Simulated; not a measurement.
# Pr2Pb6, PBE: a self-consistent calculation at fixed positions

Program: an electronic-structure code (development build), plane waves with its own PAW datasets. The cell matches entry 1522503 of the Crystallography Open Database, at 1.025 times its volume per atom.

## Input

Lengths are in Å, energies in eV and positions fractional. Keys for the starting density, mixing and convergence are left out.

```yaml
crystal:
  lattice:
    - [4.89973563, 4.89973563, 0.0]
    - [0.0, 4.89973563, 4.89973563]
    - [4.89973563, 0.0, 4.89973563]
  atoms:
    - { symbol: Pr, position: [0.0, 0.0, 0.0], spin: 2.0 }
    - { symbol: Pr, position: [0.5, 0.5, 0.5], spin: -2.0 }
    - { symbol: Pb, position: [0.0, 0.5, 0.0] }
    - { symbol: Pb, position: [0.5, 0.0, 0.5] }
    - { symbol: Pb, position: [0.0, 0.0, 0.5] }
    - { symbol: Pb, position: [0.5, 0.5, 0.0] }
    - { symbol: Pb, position: [0.0, 0.5, 0.5] }
    - { symbol: Pb, position: [0.5, 0.0, 0.0] }
kpoints:
  mp_grid: { grid: [3, 3, 3], shift: [0.0, 0.0, 0.0] }
magnetization:
  spin_polarized: true
scf:
  occupations: { method: fermi_dirac, width: 0.0871 }
hamiltonian:
  pseudopotentials: { kind: paw }
  xc: pbe
basis:
  ecutwfc: 420
```

## Result

- Free energy: -85311.2737 eV per cell, -10663.9092 eV per atom (its zero depends on the PAW datasets)
- Energy extrapolated to zero smearing: -85311.1301 eV per cell
- Valence electrons: 110
- k-points at the start of the run: 14 (the crystal's symmetry wasn't imposed)
- Spin: collinear
- Total spin moment of the cell: about 0.0 μB

Electrons near each atom are the smooth valence density's integral over a sphere (radii in Å: Pr 1.40, Pb 1.40). The spheres may overlap, only waves up to 11 Å⁻¹ are summed, and the values aren't ionic charges. The spin moments are the program's own, from other spheres that don't overlap.

| Atom | Electrons | Spin moment, μB |
|---|---|---|
| Pr 1 | 10.45 | 2.31 |
| Pr 2 | 10.45 | -2.31 |
| Pb 3 | 12.05 | 0.00 |
| Pb 4 | 12.05 | 0.00 |
| Pb 5 | 12.05 | 0.00 |
| Pb 6 | 12.05 | 0.00 |
| Pb 7 | 12.05 | 0.00 |
| Pb 8 | 12.05 | 0.00 |

Long-wave Fourier components of the smooth valence density, as its integral over the cell times exp(-iG·r), in electrons:

| h k l | d, Å | Re | Im |
|---|---|---|---|
| 0 1 1 | 4.900 | -3.28 | 0.00 |
| 1 0 1 | 4.900 | -3.28 | 0.00 |
| 1 1 0 | 4.900 | -3.28 | 0.00 |
| 0 1 -1 | 3.465 | -3.79 | 0.00 |
| 1 0 -1 | 3.465 | -3.79 | 0.00 |
| 1 1 2 | 3.465 | -3.79 | 0.00 |
| 1 2 1 | 3.465 | -3.79 | 0.00 |
| 1 -1 0 | 3.465 | -3.79 | 0.00 |
| 2 1 1 | 3.465 | -3.79 | 0.00 |
| 0 0 2 | 2.829 | 52.3 | 0.00 |
| 0 2 0 | 2.829 | 52.3 | 0.00 |
| 2 0 0 | 2.829 | 52.3 | 0.00 |
| 2 2 2 | 2.829 | 52.3 | 0.00 |
| 0 2 2 | 2.450 | 43.0 | 0.00 |

This state isn't known to be the ground state. An open f shell has many self-consistent states, and a run often ends in a higher one.
